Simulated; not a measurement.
# Se2ErRb, PBE: a self-consistent calculation at fixed positions

Program: an electronic-structure code (development build), plane waves with its own PAW datasets. The cell is a known structure type with other elements put in, then strained and with its atoms displaced. It was generated, and needn't be a real material.

## Input

Lengths are in Å, energies in eV and positions fractional. Keys for the starting density, mixing and convergence are left out.

```yaml
crystal:
  lattice:
    - [2.281822, 3.738403, 0.097573]
    - [-2.165148, 3.671041, 0.030495]
    - [0.084645, -2.333639, 8.000929]
  atoms:
    - { symbol: Se, position: [0.22635, 0.192032, 0.713941] }
    - { symbol: Se, position: [0.849221, 0.714167, 0.30922] }
    - { symbol: Er, position: [0.553634, 0.474453, 0.512058] }
    - { symbol: Rb, position: [0.046974, 0.879047, 0.988881] }
kpoints:
  mp_grid: { grid: [5, 5, 3], shift: [0.5, 0.5, 0.0] }
magnetization:
  spin_polarized: true
  magnetic_field: -50.31
scf:
  occupations: { method: fermi_dirac }
hamiltonian:
  pseudopotentials: { kind: paw }
  xc: pbe
basis:
  ecutwfc: 420
```

## Result

- Free energy: -26298.9893 eV per cell, -6574.7473 eV per atom (its zero depends on the PAW datasets)
- Energy extrapolated to zero smearing: -26298.9439 eV per cell
- Valence electrons: 63
- k-points at the start of the run: 38
- Spin: collinear
- Total spin moment of the cell: about -2.8 μB

Electrons near each atom are the smooth valence density's integral over a sphere (radii in Å: Se 1.40, Er 1.40, Rb 1.40). The spheres may overlap, only waves up to 11 Å⁻¹ are summed, and the values aren't ionic charges. The spin moments are the program's own, from other spheres that don't overlap.

| Atom | Electrons | Spin moment, μB |
|---|---|---|
| Se 1 | 15.05 | -0.04 |
| Se 2 | 15.01 | -0.04 |
| Er 3 | 19.72 | -2.70 |
| Rb 4 | 7.48 | 0.00 |

Long-wave Fourier components of the smooth valence density, as its integral over the cell times exp(-iG·r), in electrons:

| h k l | d, Å | Re | Im |
|---|---|---|---|
| 0 0 1 | 8.037 | -21.4 | 2.72 |
| 0 0 2 | 4.019 | 1.13 | 1.32 |
| 1 0 0 | 3.839 | -1.09 | 1.61 |
| 0 1 0 | 3.711 | -10.5 | 1.53 |
| 1 1 -1 | 3.641 | -15.0 | 3.13 |
| 1 0 -1 | 3.632 | -3.76 | -2.00 |
| 0 1 -1 | 3.598 | -2.67 | -1.54 |
| 1 1 0 | 3.572 | -1.55 | -1.78 |
| 1 0 1 | 3.318 | 35.8 | -12.7 |
| 0 1 1 | 3.179 | 38.6 | 9.22 |
| 1 1 -2 | 3.108 | 40.6 | 5.50 |
| 1 1 1 | 2.985 | 4.54 | 5.49 |
| 0 1 -2 | 2.977 | -0.39 | 2.70 |
| 1 0 -2 | 2.953 | -5.75 | 0.52 |

This state isn't known to be the ground state. An open f shell has many self-consistent states, and a run often ends in a higher one.
